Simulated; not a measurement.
# C3Zn2As4, a composed functional: a self-consistent calculation at fixed positions

Program: an electronic-structure code (development build), plane waves with its own PAW datasets. The cell is a known structure type with other elements put in, at an estimated volume. It was generated, and needn't be a real material.

## Input

Lengths are in Å, energies in eV and positions fractional. Keys for the starting density, mixing and convergence are left out.

```yaml
crystal:
  lattice:
    - [0.0, 3.735312, 0.0]
    - [7.025098, -1.867656, 0.0]
    - [2.358998, 0.0, -5.518058]
  atoms:
    - { symbol: C, position: [0.1437, 0.2874, 0.41856] }
    - { symbol: C, position: [0.8563, 0.7126, 0.58144] }
    - { symbol: C, position: [0.0, 0.0, 0.0] }
    - { symbol: Zn, position: [0.32838, 0.65676, 0.96341] }
    - { symbol: Zn, position: [0.67162, 0.34324, 0.03659] }
    - { symbol: As, position: [0.20638, 0.41276, 0.83267] }
    - { symbol: As, position: [0.79362, 0.58724, 0.16733] }
    - { symbol: As, position: [0.48895, 0.9779, 0.67972] }
    - { symbol: As, position: [0.51105, 0.0221, 0.32028] }
kpoints:
  mp_grid: { grid: [4, 2, 2], shift: [0, 0, 0] }
magnetization:
  spin_polarized: false
scf:
  occupations: { method: fermi_dirac }
hamiltonian:
  pseudopotentials: { kind: paw }
  xc: { preset: r2scan0, exx: 0.349 }
basis:
  ecutwfc: 500
```

## Result

The hybrid ran on the mesh above. Its free energy and density were then corrected to a 5×3×3 mesh, by adding the change that an r2SCAN run showed between the two meshes.

- Free energy: -26829.3999 eV per cell, -2981.0444 eV per atom (its zero depends on the PAW datasets)
- Valence electrons: 96
- k-points at the start of the run: 12
- Spin: not polarised

Electrons near each atom are the smooth valence density's integral over a sphere (radii in Å: C 1.06, Zn 1.40, As 1.40). The spheres may overlap, only waves up to 11 Å⁻¹ are summed, and the values aren't ionic charges.

| Atom | Electrons |
|---|---|
| C 1 | 2.97 |
| C 2 | 2.97 |
| C 3 | 2.99 |
| Zn 4 | 12.32 |
| Zn 5 | 12.32 |
| As 6 | 14.44 |
| As 7 | 14.44 |
| As 8 | 14.34 |
| As 9 | 14.34 |

Long-wave Fourier components of the smooth valence density, as its integral over the cell times exp(-iG·r), in electrons:

| h k l | d, Å | Re | Im |
|---|---|---|---|
| 0 1 0 | 6.460 | -6.56 | 0.00 |
| 0 0 1 | 5.518 | 20.0 | 0.00 |
| 0 1 1 | 5.364 | -27.1 | 0.00 |
| 1 0 0 | 3.588 | -19.1 | 0.00 |
| 1 -1 0 | 3.588 | -19.1 | 0.00 |
| 0 1 -1 | 3.561 | -26.3 | 0.00 |
| 0 2 1 | 3.438 | -21.8 | 0.00 |
| 0 2 0 | 3.230 | 21.1 | 0.00 |
| 1 0 1 | 3.171 | 23.8 | 0.00 |
| 1 -1 -1 | 3.171 | 23.8 | 0.00 |
| 0 1 2 | 2.998 | -2.34 | 0.00 |
| 1 0 -1 | 2.869 | -16.0 | 0.00 |
| 1 -1 1 | 2.869 | -16.1 | 0.00 |
| 1 1 1 | 2.825 | 13.0 | 0.00 |

This state isn't known to be the ground state.
